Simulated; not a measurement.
# Si6Lu3Pt6, r2SCAN: a self-consistent calculation at fixed positions

Program: an electronic-structure code (development build), plane waves with its own PAW datasets. The cell is a slab in vacuum. It was generated, and needn't be a real material.

## Input

Lengths are in Å, energies in eV and positions fractional. Keys for the starting density, mixing and convergence are left out.

```yaml
crystal:
  lattice:
    - [4.122033, 0.0, 0.0]
    - [2.051832, -5.560003, 0.0]
    - [0.0, 0.0, 27.18594101]
  atoms:
    - { symbol: Si, position: [0.293182, 0.448137, 0.40770919] }
    - { symbol: Si, position: [0.078818, 0.812195, 0.55281138] }
    - { symbol: Si, position: [0.02135, 0.090044, 0.68733839] }
    - { symbol: Si, position: [0.652889, 0.82864, 0.31266161] }
    - { symbol: Si, position: [0.435573, 0.083815, 0.45058074] }
    - { symbol: Si, position: [0.313008, 0.381331, 0.57885387] }
    - { symbol: Lu, position: [0.877052, 0.156155, 0.35760906] }
    - { symbol: Lu, position: [0.82658, 0.411082, 0.49587389] }
    - { symbol: Lu, position: [0.639044, 0.768122, 0.63214798] }
    - { symbol: Pt, position: [0.630015, 0.715228, 0.39904804] }
    - { symbol: Pt, position: [0.485916, 0.05509, 0.53755149] }
    - { symbol: Pt, position: [0.344744, 0.299921, 0.66568888] }
    - { symbol: Pt, position: [0.207193, 0.604266, 0.31304188] }
    - { symbol: Pt, position: [0.013352, 0.88534, 0.46468969] }
    - { symbol: Pt, position: [0.8966, 0.147818, 0.61262665] }
kpoints:
  mp_grid: { grid: [5, 3, 1], shift: [0.5, 0.5, 0.0] }
magnetization:
  spin_polarized: false
scf:
  occupations: { method: cold, width: 0.0522 }
  lower_state_search: "off"
hamiltonian:
  pseudopotentials: { kind: paw }
  xc: r2scan
efield:
  axis: 3
  dipole_correction: true
basis:
  ecutwfc: 500
```

## Result

- Free energy: -123292.7039 eV per cell, -8219.5136 eV per atom (its zero depends on the PAW datasets)
- Energy extrapolated to zero smearing: -123292.7038 eV per cell
- Valence electrons: 207
- k-points at the start of the run: 8
- Spin: not polarised

Electrons near each atom are the smooth valence density's integral over a sphere (radii in Å: Si 1.40, Lu 1.40, Pt 1.40). The spheres may overlap, only waves up to 11 Å⁻¹ are summed, and the values aren't ionic charges.

| Atom | Electrons |
|---|---|
| Si 1 | 3.53 |
| Si 2 | 3.74 |
| Si 3 | 4.07 |
| Si 4 | 3.58 |
| Si 5 | 4.05 |
| Si 6 | 4.10 |
| Lu 7 | 22.74 |
| Lu 8 | 22.79 |
| Lu 9 | 22.77 |
| Pt 10 | 17.16 |
| Pt 11 | 17.51 |
| Pt 12 | 17.27 |
| Pt 13 | 17.00 |
| Pt 14 | 17.27 |
| Pt 15 | 17.54 |

Long-wave Fourier components of the smooth valence density, as its integral over the cell times exp(-iG·r), in electrons:

| h k l | d, Å | Re | Im |
|---|---|---|---|
| 0 0 1 | 27.186 | -153 | -1.69 |
| 0 0 2 | 13.593 | 39.6 | -2.87 |
| 0 0 3 | 9.062 | 40.0 | 7.77 |
| 0 0 4 | 6.796 | -39.6 | -2.49 |
| 0 1 0 | 5.560 | 13.4 | -6.33 |
| 0 1 1 | 5.447 | 0.02 | 15.2 |
| 0 1 -1 | 5.447 | -27.8 | -4.34 |
| 0 0 5 | 5.437 | -9.18 | -11.5 |
| 0 1 2 | 5.146 | -2.31 | -13.5 |
| 0 1 -2 | 5.146 | 24.4 | 7.32 |
| 0 1 3 | 4.739 | 5.29 | 6.51 |
| 0 1 -3 | 4.739 | -4.58 | -3.65 |
| 0 0 6 | 4.531 | 47.9 | 19.8 |
| 0 1 4 | 4.303 | -22.1 | -8.60 |

This state isn't known to be the ground state.
